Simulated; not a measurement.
# OH2, BLYP: a self-consistent calculation at fixed positions

Program: an electronic-structure code (development build), plane waves with its own PAW datasets. The system is an isolated atom, molecule or cluster in a periodic box.

## Input

Lengths are in Å, energies in eV and positions fractional. Keys for the starting density, mixing and convergence are left out.

```yaml
crystal:
  lattice:
    - [13.24287, 0.0, 0.0]
    - [0.0, 12.502748, 0.0]
    - [0.0, 0.0, 12.812264]
  atoms:
    - { symbol: O, position: [0.523952435, 0.478825516, 0.527332042] }
    - { symbol: H, position: [0.547935264, 0.521174484, 0.467258157] }
    - { symbol: H, position: [0.452064736, 0.496731247, 0.532741843] }
kpoints:
  mp_grid: { grid: [1, 1, 1], shift: [0.0, 0.0, 0.0] }
magnetization:
  spin_polarized: false
scf:
  occupations: { method: fermi_dirac }
  lower_state_search: "off"
hamiltonian:
  pseudopotentials: { kind: paw }
  xc: blyp
basis:
  ecutwfc: 420
```

## Result

- Free energy: -601.1204 eV per cell, -200.3735 eV per atom (its zero depends on the PAW datasets)
- Energy extrapolated to zero smearing: -601.1204 eV per cell
- Valence electrons: 8
- k-points at the start of the run: 1
- Spin: not polarised

Electrons near each atom are the smooth valence density's integral over a sphere (radii in Å: O 0.95, H 0.66). The spheres may overlap, only waves up to 11 Å⁻¹ are summed, and the values aren't ionic charges.

| Atom | Electrons |
|---|---|
| O 1 | 5.91 |
| H 2 | 1.00 |
| H 3 | 1.02 |

Long-wave Fourier components of the smooth valence density, as its integral over the cell times exp(-iG·r), in electrons:

| h k l | d, Å | Re | Im |
|---|---|---|---|
| 1 0 0 | 13.243 | -7.71 | 0.97 |
| 0 0 1 | 12.812 | -7.70 | 1.11 |
| 0 1 0 | 12.503 | -7.74 | -0.78 |
| 1 0 1 | 9.208 | 7.32 | -2.01 |
| 1 0 -1 | 9.208 | 7.53 | 0.14 |
| 1 1 0 | 9.091 | 7.56 | -0.18 |
| 1 -1 0 | 9.091 | 7.37 | -1.70 |
| 0 1 1 | 8.948 | 7.60 | -0.32 |
| 0 1 -1 | 8.948 | 7.31 | 1.83 |
| 1 1 1 | 7.414 | -7.32 | 1.23 |
| 1 1 -1 | 7.414 | -7.24 | -0.89 |
| 1 -1 1 | 7.414 | -6.86 | 2.65 |
| 1 -1 -1 | 7.414 | -7.33 | 0.62 |
| 2 0 0 | 6.621 | 6.91 | -1.81 |

This state isn't known to be the ground state.
